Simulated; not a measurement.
# CoBa2O4, a composed functional: a self-consistent calculation at fixed positions

Program: an electronic-structure code (development build), plane waves with its own PAW datasets. The cell is a known structure type with other elements put in, at an estimated volume. It was generated, and needn't be a real material. It carries a charge of -2 e.

## Input

Lengths are in Å, energies in eV and positions fractional. Keys for the starting density, mixing and convergence are left out.

```yaml
crystal:
  lattice:
    - [0.0, 4.02495722, 0.0]
    - [4.02495722, 0.0, 0.0]
    - [2.0124781, 2.0124781, -6.46624397]
  atoms:
    - { symbol: Co, position: [0.0, 0.0, 0.0] }
    - { symbol: Ba, position: [0.355, 0.355, 0.29] }
    - { symbol: Ba, position: [0.645, 0.645, 0.71] }
    - { symbol: O, position: [0.0, 0.5, 0.0] }
    - { symbol: O, position: [0.5, 0.0, 0.0] }
    - { symbol: O, position: [0.155, 0.155, 0.69] }
    - { symbol: O, position: [0.845, 0.845, 0.31] }
kpoints:
  mp_grid: { grid: [3, 3, 2], shift: [0, 0, 0] }
magnetization:
  spin_polarized: false
scf:
  occupations: { method: fermi_dirac, width: 0.0398 }
hamiltonian:
  pseudopotentials: { kind: paw }
  xc:
    exchange: pbe
    correlation: pbe
    exx: { coeff: 0.172, omega: 0.197 }
total_charge: -2
basis:
  ecutwfc: 420
```

## Result

The hybrid ran on the mesh above. Its free energy and density were then corrected to a 5×5×3 mesh, by adding the change that a PBE run showed between the two meshes.

- Free energy: -19281.0377 eV per cell, -2754.4340 eV per atom (its zero depends on the PAW datasets)
- Valence electrons: 63
- k-points at the start of the run: 8
- Spin: not polarised

Electrons near each atom are the smooth valence density's integral over a sphere (radii in Å: Co 1.39, Ba 1.40, O 0.95). The spheres may overlap, only waves up to 11 Å⁻¹ are summed, and the values aren't ionic charges.

| Atom | Electrons |
|---|---|
| Co 1 | 17.34 |
| Ba 2 | 7.57 |
| Ba 3 | 7.57 |
| O 4 | 5.74 |
| O 5 | 5.74 |
| O 6 | 5.70 |
| O 7 | 5.70 |

Long-wave Fourier components of the smooth valence density, as the integral over the cell of the density times exp(-iG·r), in electrons:

| h k l | d, Å | Re | Im |
|---|---|---|---|
| 0 0 1 | 6.466 | 19.3 | 0.00 |
| 0 1 0 | 3.843 | 13.6 | 0.00 |
| 0 1 1 | 3.843 | 13.6 | 0.00 |
| 1 0 0 | 3.843 | 13.6 | 0.00 |
| 1 0 1 | 3.843 | 13.6 | 0.00 |
| 0 0 2 | 3.233 | 8.68 | 0.00 |
| 0 1 2 | 2.942 | 9.69 | 0.00 |
| 0 1 -1 | 2.942 | 9.69 | 0.00 |
| 1 0 2 | 2.942 | 9.69 | 0.00 |
| 1 0 -1 | 2.942 | 9.69 | 0.00 |
| 1 1 1 | 2.846 | 18.5 | 0.00 |
| 1 -1 0 | 2.846 | 18.5 | 0.00 |
| 1 1 0 | 2.605 | -1.01 | 0.00 |
| 1 1 2 | 2.605 | -1.01 | 0.00 |

This state isn't known to be the ground state. Spin polarisation was switched off, and a magnetic state may lie much lower.
